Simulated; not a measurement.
# Cu2F4, B3LYP: a self-consistent calculation at fixed positions

Program: an electronic-structure code (development build), plane waves with its own PAW datasets. The cell is strained, with displaced atoms. It was generated, and needn't be a real material.

## Input

Lengths are in Å, energies in eV and positions fractional. Keys for the starting density, mixing and convergence are left out.

```yaml
crystal:
  lattice:
    - [3.496636, -0.087846, 0.097316]
    - [-0.121296, 4.418153, 0.153029]
    - [0.704102, 0.139463, 4.634469]
  atoms:
    - { symbol: Cu, position: [0.983591, 0.982134, 0.012885], spin: 1.0 }
    - { symbol: Cu, position: [0.407202, 0.507703, 0.467272], spin: -1.0 }
    - { symbol: F, position: [0.936372, 0.330268, 0.33557] }
    - { symbol: F, position: [0.586343, 0.781368, 0.217014] }
    - { symbol: F, position: [0.00204, 0.711755, 0.715233] }
    - { symbol: F, position: [0.456058, 0.148827, 0.783279] }
kpoints:
  mp_grid: { grid: [3, 2, 2], shift: [0, 0, 0] }
magnetization:
  spin_polarized: true
scf:
  occupations: { method: fermi_dirac }
hamiltonian:
  pseudopotentials: { kind: paw }
  xc: b3lyp
total_charge: -1
basis:
  ecutwfc: 420
```

## Result

The hybrid ran on the mesh above. Its free energy and density were then corrected to a 5×4×4 mesh, by adding the change that a BLYP run showed between the two meshes.

- Free energy: -16498.6838 eV per cell, -2749.7806 eV per atom (its zero depends on the PAW datasets)
- Valence electrons: 67
- k-points at the start of the run: 8
- Spin: collinear
- Total spin moment of the cell: about -1.0 μB

Electrons near each atom are the smooth valence density's integral over a sphere (radii in Å: Cu 1.40, F 0.96). The spheres may overlap, only waves up to 11 Å⁻¹ are summed, and the values aren't ionic charges. The spin moments are the program's own, from other spheres that don't overlap.

| Atom | Electrons | Spin moment, μB |
|---|---|---|
| Cu 1 | 19.49 | -0.39 |
| Cu 2 | 19.67 | -0.38 |
| F 3 | 6.79 | -0.04 |
| F 4 | 7.00 | -0.07 |
| F 5 | 6.81 | -0.06 |
| F 6 | 6.78 | -0.03 |

Long-wave Fourier components of the smooth valence density, as its integral over the cell times exp(-iG·r), in electrons:

| h k l | d, Å | Re | Im |
|---|---|---|---|
| 0 0 1 | 4.604 | -1.76 | -3.92 |
| 0 1 0 | 4.406 | 0.33 | 4.33 |
| 1 0 0 | 3.437 | 3.09 | -3.20 |
| 0 1 1 | 3.301 | 32.9 | 7.71 |
| 0 1 -1 | 3.077 | 31.0 | -2.58 |
| 1 0 1 | 3.029 | 25.2 | 10.3 |
| 1 -1 0 | 2.797 | 19.9 | 6.34 |
| 1 1 0 | 2.631 | 16.0 | 9.15 |
| 1 0 -1 | 2.543 | 14.9 | 6.29 |
| 1 -1 1 | 2.507 | 22.9 | -12.9 |
| 1 1 1 | 2.485 | -13.0 | -7.03 |
| 0 0 2 | 2.302 | 9.38 | 5.14 |
| 1 -1 -1 | 2.289 | -12.1 | -3.71 |
| 0 2 0 | 2.203 | 12.7 | 0.72 |

This state isn't known to be the ground state.
